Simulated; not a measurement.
# Bi4Ni4, r2SCAN with spin-orbit coupling: a self-consistent calculation at fixed positions

Program: an electronic-structure code (development build), plane waves with its own PAW datasets. The cell is a known structure type with other elements put in, then strained and with its atoms displaced. It was generated, and needn't be a real material.

## Input

Lengths are in Å, energies in eV and positions fractional. Keys for the starting density, mixing and convergence are left out.

```yaml
crystal:
  lattice:
    - [4.974925, 0.003503, 0.002624]
    - [0.002857, 4.073262, -0.01157]
    - [0.003977, -0.021513, 7.552351]
  atoms:
    - { symbol: Bi, position: [0.247383, 0.452222, 0.168406] }
    - { symbol: Bi, position: [0.806889, 0.440537, 0.827283] }
    - { symbol: Ni, position: [0.235441, 0.010307, 0.43894] }
    - { symbol: Ni, position: [0.746104, 0.023179, 0.601518] }
    - { symbol: Bi, position: [0.24581, 0.931184, 0.746313] }
    - { symbol: Bi, position: [0.758191, 0.054855, 0.262193] }
    - { symbol: Ni, position: [0.977386, 0.5772, 0.501939] }
    - { symbol: Ni, position: [0.513812, 0.484044, 0.473644] }
kpoints:
  mp_grid: { grid: [4, 5, 3], shift: [0.0, 0.0, 0.5] }
magnetization:
  noncollinear: true
  spin_orbit: true
scf:
  occupations: { method: fermi_dirac, width: 0.022 }
hamiltonian:
  pseudopotentials: { kind: paw_fr }
  xc: r2scan
basis:
  ecutwfc: 500
```

## Result

- Free energy: -72882.0049 eV per cell, -9110.2506 eV per atom (its zero depends on the PAW datasets)
- Energy extrapolated to zero smearing: -72881.9993 eV per cell
- Valence electrons: 132
- k-points at the start of the run: 31
- Spin: spinor wavefunctions, with every site's spin moment under 0.01 μB

Electrons near each atom are the smooth valence density's integral over a sphere (radii in Å: Bi 1.40, Ni 1.38). The spheres may overlap, only waves up to 11 Å⁻¹ are summed, and the values aren't ionic charges.

| Atom | Electrons |
|---|---|
| Bi 1 | 12.96 |
| Bi 2 | 13.03 |
| Ni 3 | 18.06 |
| Ni 4 | 18.07 |
| Bi 5 | 13.06 |
| Bi 6 | 13.01 |
| Ni 7 | 18.00 |
| Ni 8 | 17.84 |

Long-wave Fourier components of the smooth valence density, as its integral over the cell times exp(-iG·r), in electrons:

| h k l | d, Å | Re | Im |
|---|---|---|---|
| 0 0 1 | 7.552 | -52.3 | 1.38 |
| 1 0 0 | 4.975 | 6.09 | 3.02 |
| 1 0 1 | 4.157 | -11.1 | 2.05 |
| 1 0 -1 | 4.152 | 12.3 | -7.55 |
| 0 1 0 | 4.073 | 1.25 | -3.55 |
| 0 0 2 | 3.776 | 14.5 | 1.31 |
| 0 1 -1 | 3.594 | -1.34 | -10.9 |
| 0 1 1 | 3.576 | -13.0 | -0.32 |
| 1 1 0 | 3.154 | 7.32 | 4.62 |
| 1 -1 0 | 3.149 | -6.70 | -8.76 |
| 1 0 2 | 3.009 | 6.96 | -4.17 |
| 1 0 -2 | 3.006 | -8.52 | -1.41 |
| 1 1 -1 | 2.914 | -17.7 | -4.45 |
| 1 -1 1 | 2.912 | 9.24 | 0.93 |

A later search on this cell and these settings reached a lower state, so the state above isn't the ground state.
